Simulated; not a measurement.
# Cs4Sn2Ga4, PBEsol: a self-consistent calculation at fixed positions

Program: an electronic-structure code (development build), plane waves with its own PAW datasets. The cell is a known structure type with other elements put in, then strained and with its atoms displaced. It was generated, and needn't be a real material.

## Input

Lengths are in Å, energies in eV and positions fractional. Keys for the starting density, mixing and convergence are left out.

```yaml
crystal:
  lattice:
    - [-0.00055, -0.004678, 7.008191]
    - [7.367519, -3.893808, 3.506117]
    - [7.369292, 3.896124, -3.507277]
  atoms:
    - { symbol: Cs, position: [0.322913, 0.015212, 0.684581] }
    - { symbol: Cs, position: [0.640559, 0.993844, 0.28687] }
    - { symbol: Cs, position: [0.175764, 0.686391, 0.00985] }
    - { symbol: Cs, position: [0.817726, 0.322676, 0.973466] }
    - { symbol: Sn, position: [0.252884, 0.508307, 0.495706] }
    - { symbol: Sn, position: [0.741866, 0.498755, 0.4895] }
    - { symbol: Ga, position: [0.326885, 0.771823, 0.434763] }
    - { symbol: Ga, position: [0.676417, 0.241045, 0.569274] }
    - { symbol: Ga, position: [0.177987, 0.418122, 0.780252] }
    - { symbol: Ga, position: [0.822871, 0.577734, 0.238569] }
kpoints:
  mp_grid: { grid: [4, 3, 3], shift: [0.0, 0.5, 0.5] }
magnetization:
  spin_polarized: false
scf:
  occupations: { method: fermi_dirac, width: 0.0252 }
  lower_state_search: "off"
hamiltonian:
  pseudopotentials: { kind: paw }
  xc: pbesol
basis:
  ecutwfc: 420
```

## Result

- Free energy: -49214.8519 eV per cell, -4921.4852 eV per atom (its zero depends on the PAW datasets)
- Energy extrapolated to zero smearing: -49214.8384 eV per cell
- Valence electrons: 116
- k-points at the start of the run: 19
- Spin: not polarised

Electrons near each atom are the smooth valence density's integral over a sphere (radii in Å: Cs 1.40, Sn 1.40, Ga 1.40). The spheres may overlap, only waves up to 11 Å⁻¹ are summed, and the values aren't ionic charges.

| Atom | Electrons |
|---|---|
| Cs 1 | 6.68 |
| Cs 2 | 6.70 |
| Cs 3 | 6.68 |
| Cs 4 | 6.69 |
| Sn 5 | 12.44 |
| Sn 6 | 12.49 |
| Ga 7 | 11.90 |
| Ga 8 | 11.97 |
| Ga 9 | 11.82 |
| Ga 10 | 11.96 |

Long-wave Fourier components of the smooth valence density, as its integral over the cell times exp(-iG·r), in electrons:

| h k l | d, Å | Re | Im |
|---|---|---|---|
| 0 1 1 | 7.368 | 33.7 | -0.51 |
| 0 0 1 | 6.885 | -34.1 | -0.72 |
| 0 1 0 | 6.883 | -35.4 | -0.04 |
| 1 0 -1 | 6.329 | -2.10 | -1.52 |
| 1 1 0 | 6.329 | 2.76 | -2.00 |
| 1 1 -1 | 5.212 | -3.19 | 0.86 |
| 1 0 0 | 5.205 | -2.43 | -0.55 |
| 1 0 -2 | 4.256 | -19.0 | -3.08 |
| 1 2 0 | 4.255 | 16.3 | -0.70 |
| 1 1 1 | 4.252 | -20.8 | 3.96 |
| 1 -1 -1 | 4.251 | 19.8 | 1.22 |
| 0 1 2 | 4.155 | -24.4 | -4.02 |
| 0 2 1 | 4.154 | -25.1 | -1.46 |
| 1 -1 -2 | 4.023 | -3.95 | 0.31 |

This state isn't known to be the ground state.
